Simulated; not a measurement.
# B, a composed functional: a self-consistent calculation at fixed positions

Program: an electronic-structure code (development build), plane waves with its own PAW datasets. The system is an isolated atom, molecule or cluster in a periodic box.

## Input

Lengths are in Å, energies in eV and positions fractional. Keys for the starting density, mixing and convergence are left out.

```yaml
crystal:
  lattice:
    - [10.522012, 0.0, 0.0]
    - [0.0, 10.522012, 0.0]
    - [0.0, 0.0, 10.522012]
  atoms:
    - { symbol: B, position: [0.5, 0.5, 0.5], spin: 1.0 }
kpoints:
  mp_grid: { grid: [1, 1, 1], shift: [0.0, 0.0, 0.0] }
magnetization:
  spin_polarized: true
scf:
  occupations: { method: fermi_dirac }
hamiltonian:
  pseudopotentials: { kind: paw }
  xc: { exchange: r2scan, correlation: pbe }
basis:
  ecutwfc: 500
```

## Result

- Free energy: -150.3218 eV per cell, -150.3218 eV per atom (its zero depends on the PAW datasets)
- Energy extrapolated to zero smearing: -150.3212 eV per cell
- Valence electrons: 3
- k-points at the start of the run: 1 (the crystal's symmetry wasn't imposed)
- Spin: collinear
- Total spin moment of the cell: about 1.0 μB

Electrons near each atom are the smooth valence density's integral over a sphere (radii in Å: B 1.15). The spheres may overlap, only waves up to 11 Å⁻¹ are summed, and the values aren't ionic charges. The spin moments are the program's own, from other spheres that don't overlap.

| Atom | Electrons | Spin moment, μB |
|---|---|---|
| B 1 | 1.89 | 1.00 |

Long-wave Fourier components of the smooth valence density, as its integral over the cell times exp(-iG·r), in electrons:

| h k l | d, Å | Re | Im |
|---|---|---|---|
| 0 0 1 | 10.522 | -2.74 | 0.00 |
| 0 1 0 | 10.522 | -2.79 | 0.00 |
| 1 0 0 | 10.522 | -2.74 | 0.00 |
| 0 1 1 | 7.440 | 2.56 | 0.00 |
| 0 1 -1 | 7.440 | 2.56 | 0.00 |
| 1 0 1 | 7.440 | 2.61 | 0.00 |
| 1 0 -1 | 7.440 | 2.40 | 0.00 |
| 1 1 0 | 7.440 | 2.56 | 0.00 |
| 1 -1 0 | 7.440 | 2.56 | 0.00 |
| 1 1 1 | 6.075 | -2.44 | 0.00 |
| 1 1 -1 | 6.075 | -2.25 | 0.00 |
| 1 -1 1 | 6.075 | -2.44 | 0.00 |
| 1 -1 -1 | 6.075 | -2.25 | 0.00 |
| 0 0 2 | 5.261 | 2.11 | 0.00 |

This state isn't known to be the ground state.
